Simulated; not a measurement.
# HF2Na, PBEsol: a self-consistent calculation at fixed positions

Program: an electronic-structure code (development build), plane waves with its own PAW datasets. The cell is strained, with displaced atoms. It was generated, and needn't be a real material.

## Input

Lengths are in Å, energies in eV and positions fractional. Keys for the starting density, mixing and convergence are left out.

```yaml
crystal:
  lattice:
    - [1.722853, 3.001298, 0.007343]
    - [-1.746331, 3.014853, 0.008429]
    - [0.006393, -1.993366, 4.570431]
  atoms:
    - { symbol: H, position: [0.498508, 0.502152, 0.502309] }
    - { symbol: F, position: [0.417892, 0.410188, 0.259301] }
    - { symbol: F, position: [0.567815, 0.585043, 0.754241] }
    - { symbol: Na, position: [0.007936, 0.989223, 0.000936] }
kpoints:
  mp_grid: { grid: [6, 6, 4], shift: [0.5, 0.0, 0.5] }
magnetization:
  spin_polarized: false
scf:
  occupations: { method: fermi_dirac }
  lower_state_search: "off"
hamiltonian:
  pseudopotentials: { kind: paw }
  xc: pbesol
basis:
  ecutwfc: 420
```

## Result

- Free energy: -3095.8933 eV per cell, -773.9733 eV per atom (its zero depends on the PAW datasets)
- Energy extrapolated to zero smearing: -3095.8933 eV per cell
- Valence electrons: 24
- k-points at the start of the run: 72
- Spin: not polarised

Electrons near each atom are the smooth valence density's integral over a sphere (radii in Å: H 0.66, F 0.96, Na 1.40). The spheres may overlap, only waves up to 11 Å⁻¹ are summed, and the values aren't ionic charges.

| Atom | Electrons |
|---|---|
| H 1 | 0.93 |
| F 2 | 6.78 |
| F 3 | 6.77 |
| Na 4 | 8.40 |

Long-wave Fourier components of the smooth valence density, as its integral over the cell times exp(-iG·r), in electrons:

| h k l | d, Å | Re | Im |
|---|---|---|---|
| 0 0 1 | 4.576 | 6.78 | -0.02 |
| 0 1 0 | 2.947 | -3.17 | 0.32 |
| 1 1 -1 | 2.935 | -3.17 | -0.81 |
| 1 0 0 | 2.928 | -3.54 | -0.77 |
| 1 1 0 | 2.760 | 12.4 | 0.44 |
| 0 1 -1 | 2.758 | 12.5 | 0.81 |
| 1 0 -1 | 2.743 | 11.7 | 0.16 |
| 0 0 2 | 2.288 | -2.97 | 0.70 |
| 0 1 1 | 2.269 | 1.54 | 0.48 |
| 1 0 1 | 2.259 | 2.17 | -0.33 |
| 1 1 -2 | 2.256 | 1.71 | -0.46 |
| 1 1 1 | 2.033 | 12.0 | 0.18 |
| 0 1 -2 | 2.027 | 11.8 | 1.10 |
| 1 0 -2 | 2.022 | 12.1 | 0.71 |

This state isn't known to be the ground state.
